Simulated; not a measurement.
# Br2N2Ti2, a composed functional: a self-consistent calculation at fixed positions

Program: an electronic-structure code (development build), plane waves with its own PAW datasets. The cell is a known structure type with other elements put in, then strained and with its atoms displaced. It was generated, and needn't be a real material.

## Input

Lengths are in Å, energies in eV and positions fractional. Keys for the starting density, mixing and convergence are left out.

```yaml
crystal:
  lattice:
    - [4.293855, -0.008016, -0.00915]
    - [-0.006633, 3.441615, -0.008372]
    - [-0.018135, -0.020052, 8.255805]
  atoms:
    - { symbol: Br, position: [0.951004, 0.03013, 0.321032] }
    - { symbol: Br, position: [0.554191, 0.488145, 0.634785] }
    - { symbol: "N", position: [0.056618, 0.989031, 0.960044] }
    - { symbol: "N", position: [0.53064, 0.492589, 0.011423] }
    - { symbol: Ti, position: [0.937224, 0.502351, 0.126927], spin: 1.0 }
    - { symbol: Ti, position: [0.484567, 0.006276, 0.911642], spin: 1.0 }
kpoints:
  mp_grid: { grid: [3, 3, 1], shift: [0, 0, 0] }
magnetization:
  spin_polarized: true
scf:
  occupations: { method: fermi_dirac }
hamiltonian:
  pseudopotentials: { kind: paw }
  xc: { preset: r2scan0, exx: 0.349 }
basis:
  ecutwfc: 500
```

## Result

The hybrid ran on the mesh above. Its free energy and density were then corrected to a 4×5×2 mesh, by adding the change that an r2SCAN run showed between the two meshes.

- Free energy: -11364.4950 eV per cell, -1894.0825 eV per atom (its zero depends on the PAW datasets)
- Valence electrons: 48
- k-points at the start of the run: 5
- Spin: collinear, with every site's spin moment under 0.01 μB

Electrons near each atom are the smooth valence density's integral over a sphere (radii in Å: Br 1.40, N 1.02, Ti 1.40). The spheres may overlap, only waves up to 11 Å⁻¹ are summed, and the values aren't ionic charges.

| Atom | Electrons |
|---|---|
| Br 1 | 6.31 |
| Br 2 | 6.09 |
| N 3 | 4.84 |
| N 4 | 5.04 |
| Ti 5 | 11.04 |
| Ti 6 | 11.40 |

Long-wave Fourier components of the smooth valence density, as the integral over the cell of the density times exp(-iG·r), in electrons:

| h k l | d, Å | Re | Im |
|---|---|---|---|
| 0 0 1 | 8.256 | 19.5 | -1.96 |
| 1 0 0 | 4.294 | -0.79 | 4.75 |
| 0 0 2 | 4.128 | 8.30 | -0.67 |
| 1 0 -1 | 3.816 | -4.20 | 14.4 |
| 1 0 1 | 3.803 | 2.19 | -15.3 |
| 0 1 0 | 3.442 | -0.15 | -1.09 |
| 0 1 -1 | 3.182 | 1.99 | -4.72 |
| 0 1 1 | 3.171 | 1.52 | 5.33 |
| 1 0 -2 | 2.982 | -9.60 | 4.57 |
| 1 0 2 | 2.969 | -0.99 | -7.53 |
| 0 0 3 | 2.752 | 4.51 | 5.60 |
| 1 -1 0 | 2.690 | -2.31 | -5.43 |
| 1 1 0 | 2.680 | -1.84 | -4.51 |
| 0 1 -2 | 2.650 | 1.15 | -17.6 |

This state isn't known to be the ground state. A hybrid can settle in a wrong state on a partly filled d or f shell, so these values are doubtful.
